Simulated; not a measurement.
# CdRb2Se2O6, a composed functional: a self-consistent calculation at fixed positions

Program: an electronic-structure code (development build), plane waves with its own PAW datasets. The cell matches entry 1560328 of the Crystallography Open Database, at 0.975 times its volume per atom.

## Input

Lengths are in Å, energies in eV and positions fractional. Keys for the starting density, mixing and convergence are left out.

```yaml
crystal:
  lattice:
    - [5.701296, 0.0, 0.0]
    - [-2.850648, 4.937471, 0.0]
    - [-2.850648, 1.645824, 6.500298]
  atoms:
    - { symbol: Cd, position: [0.0, 0.0, 0.0] }
    - { symbol: Rb, position: [0.8038, 0.1962, 0.4113] }
    - { symbol: Rb, position: [0.1962, 0.8038, 0.5887] }
    - { symbol: Se, position: [0.62695, 0.37305, 0.88075] }
    - { symbol: Se, position: [0.37305, 0.62695, 0.11925] }
    - { symbol: O, position: [0.74441, 0.25559, 0.77203] }
    - { symbol: O, position: [0.74441, 0.71679, 0.77203] }
    - { symbol: O, position: [0.28321, 0.25559, 0.77203] }
    - { symbol: O, position: [0.25559, 0.74441, 0.22797] }
    - { symbol: O, position: [0.71679, 0.74441, 0.22797] }
    - { symbol: O, position: [0.25559, 0.28321, 0.22797] }
kpoints:
  mp_grid: { grid: [4, 4, 3], shift: [0.0, 0.0, 0.5] }
magnetization:
  spin_polarized: false
scf:
  occupations: { method: gaussian, width: 0.2129 }
  lower_state_search: "off"
hamiltonian:
  pseudopotentials: { kind: paw }
  xc: { exchange: slater, correlation: vwn5 }
total_charge: 2
basis:
  ecutwfc: 420
```

## Result

- Free energy: -28569.8776 eV per cell, -2597.2616 eV per atom (its zero depends on the PAW datasets)
- Energy extrapolated to zero smearing: -28569.7419 eV per cell
- Valence electrons: 104
- k-points at the start of the run: 17
- Spin: not polarised

Electrons near each atom are the smooth valence density's integral over a sphere (radii in Å: Cd 1.40, Rb 1.40, Se 1.40, O 0.95). The spheres may overlap, only waves up to 11 Å⁻¹ are summed, and the values aren't ionic charges.

| Atom | Electrons |
|---|---|
| Cd 1 | 18.57 |
| Rb 2 | 7.40 |
| Rb 3 | 7.40 |
| Se 4 | 16.94 |
| Se 5 | 16.94 |
| O 6 | 5.64 |
| O 7 | 5.64 |
| O 8 | 5.64 |
| O 9 | 5.64 |
| O 10 | 5.64 |
| O 11 | 5.64 |

Long-wave Fourier components of the smooth valence density, as its integral over the cell times exp(-iG·r), in electrons:

| h k l | d, Å | Re | Im |
|---|---|---|---|
| 0 0 1 | 6.500 | 30.9 | 0.00 |
| 0 1 0 | 4.786 | -0.39 | 0.00 |
| 1 0 0 | 4.786 | -0.39 | 0.00 |
| 1 -1 -1 | 4.786 | -0.41 | 0.00 |
| 0 1 1 | 4.405 | 16.4 | 0.00 |
| 1 0 -1 | 4.405 | 16.4 | 0.00 |
| 1 -1 0 | 4.405 | 16.3 | 0.00 |
| 0 1 -1 | 3.469 | -16.1 | 0.00 |
| 1 0 1 | 3.469 | -16.1 | 0.00 |
| 1 -1 -2 | 3.469 | -16.1 | 0.00 |
| 0 0 2 | 3.250 | -6.97 | 0.00 |
| 0 1 2 | 3.061 | 41.1 | 0.00 |
| 1 0 -2 | 3.061 | 41.1 | 0.00 |
| 1 -1 1 | 3.061 | 41.1 | 0.00 |

This state isn't known to be the ground state.
